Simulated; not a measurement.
# Ge2ErPd2, PBE +U with spin-orbit coupling: a self-consistent calculation at fixed positions

Program: an electronic-structure code (development build), plane waves with its own PAW datasets. The cell is a known structure type with other elements put in, then strained and with its atoms displaced. It was generated, and needn't be a real material.

## Input

Lengths are in Å, energies in eV and positions fractional. Keys for the starting density, mixing and convergence are left out.

```yaml
crystal:
  lattice:
    - [-0.02063, 4.101847, -0.005739]
    - [4.104771, -0.02063, -0.016162]
    - [2.061628, 2.047553, -5.11266]
  atoms:
    - { symbol: Ge, position: [0.322665, 0.369478, 0.245037] }
    - { symbol: Ge, position: [0.636344, 0.610731, 0.783343] }
    - { symbol: Er, position: [0.979924, 0.03515, 0.006315] }
    - { symbol: Pd, position: [0.712684, 0.235804, 0.518854] }
    - { symbol: Pd, position: [0.257335, 0.754841, 0.516309] }
kpoints:
  mp_grid: { grid: [5, 5, 4], shift: [0.0, 0.5, 0.5] }
magnetization:
  noncollinear: true
  spin_orbit: true
scf:
  occupations: { method: fermi_dirac }
hamiltonian:
  pseudopotentials: { kind: paw_fr }
  xc: pbe
  hubbard:
    projectors: all-electron-ortho-atomic
    sites: [{ species: Pd, l: d, u: 5.59, j: 0.49 }]
    double_counting: amf
basis:
  ecutwfc: 420
```

## Result

- Free energy: -34643.9389 eV per cell, -6928.7878 eV per atom (its zero depends on the PAW datasets)
- Energy extrapolated to zero smearing: -34643.6831 eV per cell
- Valence electrons: 86
- k-points at the start of the run: 50
- Spin: spinor wavefunctions, with every site's spin moment under 0.01 μB

Electrons near each atom are the smooth valence density's integral over a sphere (radii in Å: Ge 1.40, Er 1.40, Pd 1.40). The spheres may overlap, only waves up to 11 Å⁻¹ are summed, and the values aren't ionic charges.

| Atom | Electrons |
|---|---|
| Ge 1 | 13.38 |
| Ge 2 | 13.43 |
| Er 3 | 19.96 |
| Pd 4 | 17.60 |
| Pd 5 | 17.59 |

Eigenvalues of the Hubbard occupation matrices (spin and orbital together):

- Pd 4 4d: 0.91 0.91 0.91 0.91 0.92 0.92 0.94 0.94 0.94 0.94
- Pd 5 4d: 0.91 0.91 0.91 0.91 0.93 0.93 0.94 0.94 0.94 0.94

Long-wave Fourier components of the smooth valence density, as its integral over the cell times exp(-iG·r), in electrons:

| h k l | d, Å | Re | Im |
|---|---|---|---|
| 0 0 1 | 5.102 | -9.04 | 2.39 |
| 0 1 1 | 3.818 | -2.18 | -3.73 |
| 1 0 1 | 3.809 | 0.63 | 0.60 |
| 1 0 0 | 3.802 | 0.71 | 0.18 |
| 0 1 0 | 3.798 | 1.99 | -4.59 |
| 1 -1 0 | 2.916 | 9.21 | 4.61 |
| 1 1 1 | 2.887 | 9.83 | -0.34 |
| 0 1 2 | 2.629 | 23.1 | -5.21 |
| 1 0 2 | 2.622 | 16.6 | 0.65 |
| 1 0 -1 | 2.615 | 29.2 | 5.71 |
| 0 1 -1 | 2.609 | 21.9 | -0.99 |
| 0 0 2 | 2.551 | 15.7 | -2.40 |
| 1 -1 -1 | 2.535 | 29.6 | 8.02 |
| 1 -1 1 | 2.528 | 38.0 | 2.83 |

A later search on this cell and these settings reached a state 162 meV per atom lower, so the state above isn't the ground state. An open f shell has many self-consistent states, and a run often ends in a higher one.
